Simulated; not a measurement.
# N, r2SCAN: a self-consistent calculation at fixed positions

Program: an electronic-structure code (development build), plane waves with its own PAW datasets. The system is an isolated atom, molecule or cluster in a periodic box.

## Input

Lengths are in Å, energies in eV and positions fractional. Keys for the starting density, mixing and convergence are left out.

```yaml
crystal:
  lattice:
    - [11.320253, 0.0, 0.0]
    - [0.0, 11.229183, 0.0]
    - [0.0, 0.0, 9.545821]
  atoms:
    - { symbol: "N", position: [0.67683, 0.485788, 0.773876] }
kpoints:
  mp_grid: { grid: [1, 1, 1], shift: [0.0, 0.0, 0.0] }
magnetization:
  spin_polarized: false
scf:
  occupations: { method: fermi_dirac, width: 0.0627 }
  lower_state_search: "off"
hamiltonian:
  pseudopotentials: { kind: paw }
  xc: r2scan
basis:
  ecutwfc: 500
```

## Result

- Free energy: -375.9732 eV per cell, -375.9732 eV per atom (its zero depends on the PAW datasets)
- Energy extrapolated to zero smearing: -375.8429 eV per cell
- Valence electrons: 5
- k-points at the start of the run: 1
- Spin: not polarised

Electrons near each atom are the smooth valence density's integral over a sphere (radii in Å: N 1.02). The spheres may overlap, only waves up to 11 Å⁻¹ are summed, and the values aren't ionic charges.

| Atom | Electrons |
|---|---|
| N 1 | 3.99 |

Long-wave Fourier components of the smooth valence density, as its integral over the cell times exp(-iG·r), in electrons:

| h k l | d, Å | Re | Im |
|---|---|---|---|
| 1 0 0 | 11.320 | -2.14 | 4.32 |
| 0 1 0 | 11.229 | -4.80 | -0.43 |
| 0 0 1 | 9.546 | 0.71 | 4.70 |
| 1 1 0 | 7.972 | 2.42 | -3.96 |
| 1 -1 0 | 7.972 | 1.68 | -4.33 |
| 1 0 1 | 7.298 | -4.37 | -1.40 |
| 1 0 -1 | 7.298 | 3.76 | 2.62 |
| 0 1 1 | 7.273 | -0.28 | -4.57 |
| 0 1 -1 | 7.273 | -1.09 | 4.45 |
| 1 1 1 | 6.119 | 4.08 | 1.72 |
| 1 1 -1 | 6.119 | -3.39 | -2.85 |
| 1 -1 1 | 6.119 | 4.32 | 0.97 |
| 1 -1 -1 | 6.119 | -3.84 | -2.20 |
| 2 0 0 | 5.660 | -2.63 | -3.45 |

This state isn't known to be the ground state.
